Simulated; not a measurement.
# CrNaO2, a composed functional: a self-consistent calculation at fixed positions

Program: an electronic-structure code (development build), plane waves with its own PAW datasets. The cell is a known structure type with other elements put in, at an estimated volume. It was generated, and needn't be a real material.

## Input

Lengths are in Å, energies in eV and positions fractional. Keys for the starting density, mixing and convergence are left out.

```yaml
crystal:
  lattice:
    - [1.491644, 2.583602, 0.0]
    - [-1.491644, 2.583602, 0.0]
    - [0.0, -1.722398, 5.433677]
  atoms:
    - { symbol: Cr, position: [0.5, 0.5, 0.5], spin: 3.0 }
    - { symbol: Na, position: [0.0, 0.0, 0.0] }
    - { symbol: O, position: [0.235, 0.235, 0.705] }
    - { symbol: O, position: [0.765, 0.765, 0.295] }
kpoints:
  mp_grid: { grid: [4, 4, 2], shift: [0, 0, 0] }
magnetization:
  spin_polarized: true
scf:
  occupations: { method: fermi_dirac }
hamiltonian:
  pseudopotentials: { kind: paw }
  xc: { preset: r2scan0, exx: 0.071 }
basis:
  ecutwfc: 500
```

## Result

The hybrid ran on the mesh above. Its free energy and density were then corrected to a 7×7×4 mesh, by adding the change that an r2SCAN run showed between the two meshes.

- Free energy: -6011.6279 eV per cell, -1502.9070 eV per atom (its zero depends on the PAW datasets)
- Valence electrons: 35
- k-points at the start of the run: 14
- Spin: collinear
- Total spin moment of the cell: about 3.0 μB

Electrons near each atom are the smooth valence density's integral over a sphere (radii in Å: Cr 1.40, Na 1.40, O 0.95). The spheres may overlap, only waves up to 11 Å⁻¹ are summed, and the values aren't ionic charges. The spin moments are the program's own, from other spheres that don't overlap.

| Atom | Electrons | Spin moment, μB |
|---|---|---|
| Cr 1 | 13.72 | 2.52 |
| Na 2 | 8.54 | 0.00 |
| O 3 | 5.76 | 0.02 |
| O 4 | 5.76 | 0.02 |

Long-wave Fourier components of the smooth valence density, as its integral over the cell times exp(-iG·r), in electrons:

| h k l | d, Å | Re | Im |
|---|---|---|---|
| 0 0 1 | 5.434 | -7.15 | 0.00 |
| 0 0 2 | 2.717 | 7.86 | 0.00 |
| 0 1 0 | 2.552 | -1.30 | 0.00 |
| 1 1 -1 | 2.552 | -1.30 | 0.00 |
| 1 0 0 | 2.552 | -1.30 | 0.00 |
| 1 1 0 | 2.463 | 6.51 | 0.00 |
| 0 1 -1 | 2.463 | 6.51 | 0.00 |
| 1 0 -1 | 2.463 | 6.51 | 0.00 |
| 0 1 1 | 2.182 | 19.3 | 0.00 |
| 1 1 -2 | 2.182 | 19.3 | 0.00 |
| 1 0 1 | 2.182 | 19.3 | 0.00 |
| 0 1 -2 | 2.025 | 1.44 | 0.00 |
| 1 1 1 | 2.025 | 1.44 | 0.00 |
| 1 0 -2 | 2.025 | 1.44 | 0.00 |

This state isn't known to be the ground state. A hybrid can settle in a wrong state on a partly filled d or f shell, so these values are doubtful.
